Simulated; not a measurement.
# Bi2CO5, PBEsol: a self-consistent calculation at fixed positions

Program: an electronic-structure code (development build), plane waves with its own PAW datasets. The cell matches entry 9004677 of the Crystallography Open Database, at 0.971 times its volume per atom.

## Input

Lengths are in Å, energies in eV and positions fractional. Keys for the starting density, mixing and convergence are left out.

```yaml
crystal:
  lattice:
    - [0.0, 3.823813, 0.0]
    - [3.826784, 0.0, 0.0]
    - [1.913392, 1.911907, -6.769892]
  atoms:
    - { symbol: Bi, position: [0.0, 0.0, 0.0] }
    - { symbol: Bi, position: [0.68433, 0.68433, 0.63134] }
    - { symbol: C, position: [0.338, 0.338, 0.324] }
    - { symbol: O, position: [0.604, 0.104, 0.792] }
    - { symbol: O, position: [0.102, 0.602, 0.796] }
    - { symbol: O, position: [0.591, 0.305, 0.39] }
    - { symbol: O, position: [0.019, 0.305, 0.39] }
    - { symbol: O, position: [0.443, 0.443, 0.114] }
kpoints:
  mp_grid: { grid: [5, 5, 3], shift: [0.0, 0.0, 0.0] }
magnetization:
  spin_polarized: false
scf:
  occupations: { method: fermi_dirac }
  lower_state_search: "off"
hamiltonian:
  pseudopotentials: { kind: paw }
  xc: pbesol
basis:
  ecutwfc: 420
```

## Result

- Free energy: -27528.1008 eV per cell, -3441.0126 eV per atom (its zero depends on the PAW datasets)
- Energy extrapolated to zero smearing: -27528.0809 eV per cell
- Valence electrons: 64
- k-points at the start of the run: 38
- Spin: not polarised

Electrons near each atom are the smooth valence density's integral over a sphere (radii in Å: Bi 1.40, C 1.06, O 0.95). The spheres may overlap, only waves up to 11 Å⁻¹ are summed, and the values aren't ionic charges.

| Atom | Electrons |
|---|---|
| Bi 1 | 12.56 |
| Bi 2 | 12.83 |
| C 3 | 6.54 |
| O 4 | 5.68 |
| O 5 | 5.68 |
| O 6 | 6.21 |
| O 7 | 6.21 |
| O 8 | 5.75 |

Long-wave Fourier components of the smooth valence density, as its integral over the cell times exp(-iG·r), in electrons:

| h k l | d, Å | Re | Im |
|---|---|---|---|
| 0 0 1 | 6.770 | 1.21 | 6.32 |
| 0 1 0 | 3.683 | -3.77 | -4.68 |
| 0 1 1 | 3.683 | -3.77 | 4.68 |
| 1 0 1 | 3.680 | 0.44 | -6.95 |
| 1 0 0 | 3.680 | 0.44 | 6.95 |
| 0 0 2 | 3.385 | 1.14 | 2.66 |
| 0 1 2 | 2.919 | 22.1 | 2.01 |
| 0 1 -1 | 2.919 | 22.1 | -2.01 |
| 1 0 2 | 2.917 | 13.1 | 7.57 |
| 1 0 -1 | 2.917 | 13.1 | -7.57 |
| 1 1 1 | 2.705 | 9.82 | 0.00 |
| 1 -1 0 | 2.705 | 9.82 | 0.00 |
| 1 1 0 | 2.512 | 3.33 | 5.84 |
| 1 1 2 | 2.512 | 3.33 | -5.84 |

This state isn't known to be the ground state.
